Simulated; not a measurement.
# MnNbF6, r2SCAN +U: a self-consistent calculation at fixed positions

Program: an electronic-structure code (development build), plane waves with its own PAW datasets. The cell matches entry 1507759 of the Crystallography Open Database, at 1.037 times its volume per atom.

## Input

Lengths are in Å, energies in eV and positions fractional. Keys for the starting density, mixing and convergence are left out.

```yaml
crystal:
  lattice:
    - [2.72515516, 1.57337352, 4.85788132]
    - [-2.72515516, 1.57337352, 4.85788132]
    - [0.0, -3.14673691, 4.85788132]
  atoms:
    - { symbol: Mn, position: [0.5, 0.5, 0.5] }
    - { symbol: Nb, position: [0.0, 0.0, 0.0] }
    - { symbol: F, position: [0.3427, 0.1392, 0.7608] }
    - { symbol: F, position: [0.7608, 0.3427, 0.1392] }
    - { symbol: F, position: [0.1392, 0.7608, 0.3427] }
    - { symbol: F, position: [0.6573, 0.8608, 0.2392] }
    - { symbol: F, position: [0.2392, 0.6573, 0.8608] }
    - { symbol: F, position: [0.8608, 0.2392, 0.6573] }
kpoints:
  mp_grid: { grid: [4, 4, 4], shift: [0.5, 0.5, 0.5] }
magnetization:
  spin_polarized: true
scf:
  occupations: { method: gaussian, width: 0.2583 }
hamiltonian:
  pseudopotentials: { kind: paw }
  xc: r2scan
  hubbard:
    projectors: all-electron-ortho-atomic
    sites: [{ species: Mn, l: d, u_eff: 6.05 }]
basis:
  ecutwfc: 500
```

## Result

- Free energy: -13333.1111 eV per cell, -1666.6389 eV per atom (its zero depends on the PAW datasets)
- Energy extrapolated to zero smearing: -13333.0978 eV per cell
- Valence electrons: 70
- k-points at the start of the run: 32 (the crystal's symmetry wasn't imposed)
- Spin: collinear
- Total spin moment of the cell: about -4.0 μB

Electrons near each atom are the smooth valence density's integral over a sphere (radii in Å: Mn 1.40, Nb 1.40, F 0.96). The spheres may overlap, only waves up to 11 Å⁻¹ are summed, and the values aren't ionic charges. The spin moments are the program's own, from other spheres that don't overlap.

| Atom | Electrons | Spin moment, μB |
|---|---|---|
| Mn 1 | 13.91 | -4.33 |
| Nb 2 | 11.65 | 0.50 |
| F 3 | 6.77 | 0.01 |
| F 4 | 6.77 | 0.00 |
| F 5 | 6.77 | -0.01 |
| F 6 | 6.77 | 0.01 |
| F 7 | 6.77 | 0.00 |
| F 8 | 6.77 | -0.01 |

Eigenvalues of the Hubbard occupation matrices (spin up; spin down):

- Mn 1 3d: 0.01 0.01 0.01 0.05 0.05; 0.99 0.99 1.00 1.00 1.00

Long-wave Fourier components of the smooth valence density, as the integral over the cell of the density times exp(-iG·r), in electrons:

| h k l | d, Å | Re | Im |
|---|---|---|---|
| 1 1 1 | 4.858 | -1.23 | 0.00 |
| 0 0 1 | 4.490 | -1.08 | 0.00 |
| 0 1 0 | 4.490 | -1.13 | 0.00 |
| 1 0 0 | 4.490 | -1.14 | 0.00 |
| 1 1 0 | 3.962 | 27.4 | 0.00 |
| 0 1 1 | 3.962 | 27.5 | 0.00 |
| 1 0 1 | 3.962 | 27.4 | 0.00 |
| 1 2 1 | 2.884 | 9.93 | 0.00 |
| 2 1 1 | 2.884 | 9.90 | 0.00 |
| 1 1 2 | 2.884 | 10.1 | 0.00 |
| 0 1 -1 | 2.725 | 2.10 | 0.00 |
| 1 0 -1 | 2.725 | 2.10 | 0.00 |
| 1 -1 0 | 2.725 | 2.04 | 0.00 |
| 2 2 1 | 2.480 | -4.91 | 0.00 |

This state isn't known to be the ground state.
